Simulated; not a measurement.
# Bi2YPtO4, PBE: a self-consistent calculation at fixed positions

Program: an electronic-structure code (development build), plane waves with its own PAW datasets. The cell is a known structure type with other elements put in, then strained and with its atoms displaced. It was generated, and needn't be a real material.

## Input

Lengths are in Å, energies in eV and positions fractional. Keys for the starting density, mixing and convergence are left out.

```yaml
crystal:
  lattice:
    - [3.765918, -0.015216, -0.010206]
    - [-0.015216, 3.658072, 0.035278]
    - [-0.025011, 0.086456, 8.903253]
  atoms:
    - { symbol: Bi, position: [0.452538, 0.521952, 0.727015] }
    - { symbol: Bi, position: [0.491873, 0.483238, 0.268132] }
    - { symbol: "Y", position: [0.02013, 0.991963, 0.994676] }
    - { symbol: Pt, position: [0.987394, 0.059077, 0.488505] }
    - { symbol: O, position: [0.522724, 0.970932, 0.856943] }
    - { symbol: O, position: [0.980148, 0.477582, 0.823835] }
    - { symbol: O, position: [0.503014, 0.061669, 0.13134] }
    - { symbol: O, position: [0.985163, 0.491021, 0.130867] }
kpoints:
  mp_grid: { grid: [5, 5, 2], shift: [0.5, 0.0, 0.5] }
magnetization:
  spin_polarized: false
scf:
  occupations: { method: fermi_dirac }
  lower_state_search: "off"
hamiltonian:
  pseudopotentials: { kind: paw }
  xc: pbe
basis:
  ecutwfc: 420
```

## Result

- Free energy: -43434.8401 eV per cell, -5429.3550 eV per atom (its zero depends on the PAW datasets)
- Energy extrapolated to zero smearing: -43434.7764 eV per cell
- Valence electrons: 83
- k-points at the start of the run: 25
- Spin: not polarised

Electrons near each atom are the smooth valence density's integral over a sphere (radii in Å: Bi 1.40, Y 1.40, Pt 1.40, O 0.95). The spheres may overlap, only waves up to 11 Å⁻¹ are summed, and the values aren't ionic charges.

| Atom | Electrons |
|---|---|
| Bi 1 | 13.08 |
| Bi 2 | 12.92 |
| Y 3 | 9.28 |
| Pt 4 | 16.72 |
| O 5 | 5.80 |
| O 6 | 5.83 |
| O 7 | 5.81 |
| O 8 | 5.77 |

Long-wave Fourier components of the smooth valence density, as its integral over the cell times exp(-iG·r), in electrons:

| h k l | d, Å | Re | Im |
|---|---|---|---|
| 0 0 1 | 8.902 | 3.62 | 0.26 |
| 0 0 2 | 4.451 | -4.36 | 0.72 |
| 1 0 0 | 3.766 | 0.83 | -1.18 |
| 0 1 0 | 3.658 | -0.62 | -5.96 |
| 1 0 -1 | 3.475 | -6.06 | -0.53 |
| 1 0 1 | 3.462 | -2.99 | 0.10 |
| 0 1 1 | 3.406 | -6.26 | 2.58 |
| 0 1 -1 | 3.360 | 1.79 | 4.26 |
| 0 0 3 | 2.967 | -14.8 | -6.02 |
| 1 0 -2 | 2.883 | 29.1 | 0.64 |
| 1 0 2 | 2.867 | 26.6 | 3.62 |
| 0 1 2 | 2.853 | 29.2 | -0.13 |
| 0 1 -2 | 2.799 | 31.1 | -6.51 |
| 1 -1 0 | 2.634 | 9.90 | 5.62 |

This state isn't known to be the ground state.
